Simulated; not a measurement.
# K2P2Mn2, r2SCAN: a self-consistent calculation at fixed positions

Program: an electronic-structure code (development build), plane waves with its own PAW datasets. The cell is strained, with displaced atoms. It was generated, and needn't be a real material.

## Input

Lengths are in Å, energies in eV and positions fractional. Keys for the starting density, mixing and convergence are left out.

```yaml
crystal:
  lattice:
    - [4.391193, -0.167141, 0.018391]
    - [-0.167141, 4.035586, -0.021914]
    - [0.033077, -0.039414, 7.403286]
  atoms:
    - { symbol: K, position: [0.018084, 0.479903, 0.643141] }
    - { symbol: K, position: [0.499221, 0.976262, 0.357966] }
    - { symbol: P, position: [0.000595, 0.503891, 0.207595] }
    - { symbol: P, position: [0.527631, 0.011343, 0.820595] }
    - { symbol: Mn, position: [0.959504, 0.021379, 0.990109] }
    - { symbol: Mn, position: [0.446239, 0.483426, 0.017256] }
kpoints:
  mp_grid: { grid: [4, 5, 3], shift: [0.0, 0.5, 0.5] }
magnetization:
  spin_polarized: false
scf:
  occupations: { method: fermi_dirac }
  lower_state_search: "off"
hamiltonian:
  pseudopotentials: { kind: paw }
  xc: r2scan
basis:
  ecutwfc: 500
```

## Result

- Free energy: -12410.0981 eV per cell, -2068.3497 eV per atom (its zero depends on the PAW datasets)
- Energy extrapolated to zero smearing: -12409.9759 eV per cell
- Valence electrons: 58
- k-points at the start of the run: 31
- Spin: not polarised

Electrons near each atom are the smooth valence density's integral over a sphere (radii in Å: K 1.40, P 1.39, Mn 1.40). The spheres may overlap, only waves up to 11 Å⁻¹ are summed, and the values aren't ionic charges.

| Atom | Electrons |
|---|---|
| K 1 | 7.90 |
| K 2 | 7.91 |
| P 3 | 4.48 |
| P 4 | 4.58 |
| Mn 5 | 14.35 |
| Mn 6 | 14.33 |

Long-wave Fourier components of the smooth valence density, as the integral over the cell of the density times exp(-iG·r), in electrons:

| h k l | d, Å | Re | Im |
|---|---|---|---|
| 0 0 1 | 7.403 | 21.1 | -0.89 |
| 1 0 0 | 4.380 | 0.32 | -1.22 |
| 0 1 0 | 4.026 | -0.08 | -2.89 |
| 1 0 1 | 3.783 | -0.57 | 5.92 |
| 1 0 -1 | 3.757 | 0.47 | -6.51 |
| 0 0 2 | 3.701 | 16.1 | -0.30 |
| 0 1 -1 | 3.552 | -1.04 | -0.51 |
| 0 1 1 | 3.522 | 1.81 | -5.26 |
| 1 -1 0 | 3.089 | 6.02 | 8.66 |
| 1 -1 1 | 2.864 | 23.5 | 4.77 |
| 1 1 0 | 2.854 | 6.31 | 5.22 |
| 1 0 2 | 2.838 | -1.80 | -8.76 |
| 1 -1 -1 | 2.837 | 24.4 | 5.41 |
| 1 0 -2 | 2.816 | 1.74 | 7.12 |

This state isn't known to be the ground state. Spin polarisation was switched off, and a magnetic state may lie much lower.
